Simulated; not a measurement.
# Cs2Cl6Mn, r2SCANh: a self-consistent calculation at fixed positions

Program: an electronic-structure code (development build), plane waves with its own PAW datasets. The cell is a known structure type with other elements put in, at an estimated volume. It was generated, and needn't be a real material.

## Input

Lengths are in Å, energies in eV and positions fractional. Keys for the starting density, mixing and convergence are left out.

```yaml
crystal:
  lattice:
    - [0.0, 4.954771, 4.954771]
    - [4.954771, 0.0, 4.954771]
    - [4.954771, 4.954771, 0.0]
  atoms:
    - { symbol: Cs, position: [0.25, 0.25, 0.25] }
    - { symbol: Cs, position: [0.75, 0.75, 0.75] }
    - { symbol: Cl, position: [0.768, 0.232, 0.232] }
    - { symbol: Cl, position: [0.232, 0.768, 0.232] }
    - { symbol: Cl, position: [0.232, 0.768, 0.768] }
    - { symbol: Cl, position: [0.768, 0.232, 0.768] }
    - { symbol: Cl, position: [0.232, 0.232, 0.768] }
    - { symbol: Cl, position: [0.768, 0.768, 0.232] }
    - { symbol: Mn, position: [0.0, 0.0, 0.0] }
kpoints:
  mp_grid: { grid: [2, 2, 2], shift: [0, 0, 0] }
magnetization:
  spin_polarized: false
scf:
  occupations: { method: fermi_dirac }
hamiltonian:
  pseudopotentials: { kind: paw }
  xc: r2scanh
basis:
  ecutwfc: 500
```

## Result

The hybrid ran on the mesh above. Its free energy and density were then corrected to a 3×3×3 mesh, by adding the change that an r2SCAN run showed between the two meshes.

- Free energy: -21787.9359 eV per cell, -2420.8818 eV per atom (its zero depends on the PAW datasets)
- Valence electrons: 75
- k-points at the start of the run: 3
- Spin: not polarised

Electrons near each atom are the smooth valence density's integral over a sphere (radii in Å: Cs 1.40, Cl 1.28, Mn 1.40). The spheres may overlap, only waves up to 11 Å⁻¹ are summed, and the values aren't ionic charges.

| Atom | Electrons |
|---|---|
| Cs 1 | 6.70 |
| Cs 2 | 6.70 |
| Cl 3 | 6.22 |
| Cl 4 | 6.22 |
| Cl 5 | 6.22 |
| Cl 6 | 6.22 |
| Cl 7 | 6.22 |
| Cl 8 | 6.22 |
| Mn 9 | 14.66 |

Long-wave Fourier components of the smooth valence density, as its integral over the cell times exp(-iG·r), in electrons:

| h k l | d, Å | Re | Im |
|---|---|---|---|
| 0 0 1 | 5.721 | 17.1 | 0.00 |
| 0 1 0 | 5.721 | 17.1 | 0.00 |
| 1 0 0 | 5.721 | 17.1 | 0.00 |
| 1 1 1 | 5.721 | 17.1 | 0.00 |
| 0 1 1 | 4.955 | 12.3 | 0.00 |
| 1 0 1 | 4.955 | 12.3 | 0.00 |
| 1 1 0 | 4.955 | 12.3 | 0.00 |
| 0 1 -1 | 3.504 | 10.8 | 0.00 |
| 1 0 -1 | 3.504 | 10.8 | 0.00 |
| 1 1 2 | 3.504 | 10.8 | 0.00 |
| 1 2 1 | 3.504 | 10.8 | 0.00 |
| 1 -1 0 | 3.504 | 10.8 | 0.00 |
| 2 1 1 | 3.504 | 10.8 | 0.00 |
| 0 1 2 | 2.988 | 9.42 | 0.00 |

This state isn't known to be the ground state.
